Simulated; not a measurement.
# Sm2Cs2Cd2Se6, r2SCAN: a self-consistent calculation at fixed positions

Program: an electronic-structure code (development build), plane waves with its own PAW datasets. The cell is strained, with displaced atoms. It was generated, and needn't be a real material.

## Input

Lengths are in Å, energies in eV and positions fractional. Keys for the starting density, mixing and convergence are left out.

```yaml
crystal:
  lattice:
    - [4.301774, 0.046817, 0.023961]
    - [2.064978, -7.757944, -0.215581]
    - [-0.062422, -0.323071, -11.449783]
  atoms:
    - { symbol: Sm, position: [0.037245, 0.974309, 0.00319] }
    - { symbol: Sm, position: [0.967017, 0.989441, 0.483313] }
    - { symbol: Cs, position: [0.715245, 0.529423, 0.7462] }
    - { symbol: Cs, position: [0.247015, 0.482084, 0.241782] }
    - { symbol: Cd, position: [0.417625, 0.060256, 0.761092] }
    - { symbol: Cd, position: [0.567969, 0.955624, 0.259005] }
    - { symbol: Se, position: [0.441283, 0.248108, 0.959671] }
    - { symbol: Se, position: [0.540996, 0.779518, 0.435326] }
    - { symbol: Se, position: [0.593222, 0.798195, 0.048713] }
    - { symbol: Se, position: [0.391201, 0.255931, 0.547893] }
    - { symbol: Se, position: [0.05751, 0.867094, 0.760974] }
    - { symbol: Se, position: [0.905314, 0.097166, 0.268805] }
kpoints:
  mp_grid: { grid: [4, 3, 2], shift: [0.0, 0.5, 0.5] }
magnetization:
  spin_polarized: false
scf:
  occupations: { method: fermi_dirac }
  lower_state_search: standard
hamiltonian:
  pseudopotentials: { kind: paw }
  xc: r2scan
basis:
  ecutwfc: 500
```

## Result

- Free energy: -77297.3827 eV per cell, -6441.4486 eV per atom (its zero depends on the PAW datasets)
- Energy extrapolated to zero smearing: -77297.1710 eV per cell
- Valence electrons: 186
- k-points at the start of the run: 12
- Spin: not polarised

Electrons near each atom are the smooth valence density's integral over a sphere (radii in Å: Sm 1.40, Cs 1.40, Cd 1.40, Se 1.40). The spheres may overlap, only waves up to 11 Å⁻¹ are summed, and the values aren't ionic charges.

| Atom | Electrons |
|---|---|
| Sm 1 | 13.78 |
| Sm 2 | 13.75 |
| Cs 3 | 6.68 |
| Cs 4 | 6.69 |
| Cd 5 | 18.73 |
| Cd 6 | 19.30 |
| Se 7 | 14.98 |
| Se 8 | 15.25 |
| Se 9 | 15.28 |
| Se 10 | 14.97 |
| Se 11 | 15.17 |
| Se 12 | 15.77 |

Long-wave Fourier components of the smooth valence density, as its integral over the cell times exp(-iG·r), in electrons:

| h k l | d, Å | Re | Im |
|---|---|---|---|
| 0 0 1 | 11.435 | 0.53 | -4.07 |
| 0 1 0 | 7.771 | 78.0 | 3.48 |
| 0 1 1 | 6.605 | 10.1 | -4.75 |
| 0 1 -1 | 6.263 | -6.94 | 8.91 |
| 0 0 2 | 5.718 | -3.84 | 12.0 |
| 0 1 2 | 4.736 | -14.8 | 8.63 |
| 0 1 -2 | 4.484 | -9.77 | -12.2 |
| 1 0 0 | 4.168 | -30.4 | -1.39 |
| 1 1 0 | 4.122 | -14.0 | 10.5 |
| 1 0 -1 | 3.948 | -25.2 | -1.94 |
| 0 2 0 | 3.885 | 9.30 | 14.8 |
| 1 1 1 | 3.885 | -7.30 | 1.22 |
| 1 0 1 | 3.885 | 22.3 | 1.66 |
| 1 1 -1 | 3.871 | 2.95 | 1.71 |

This state isn't known to be the ground state.
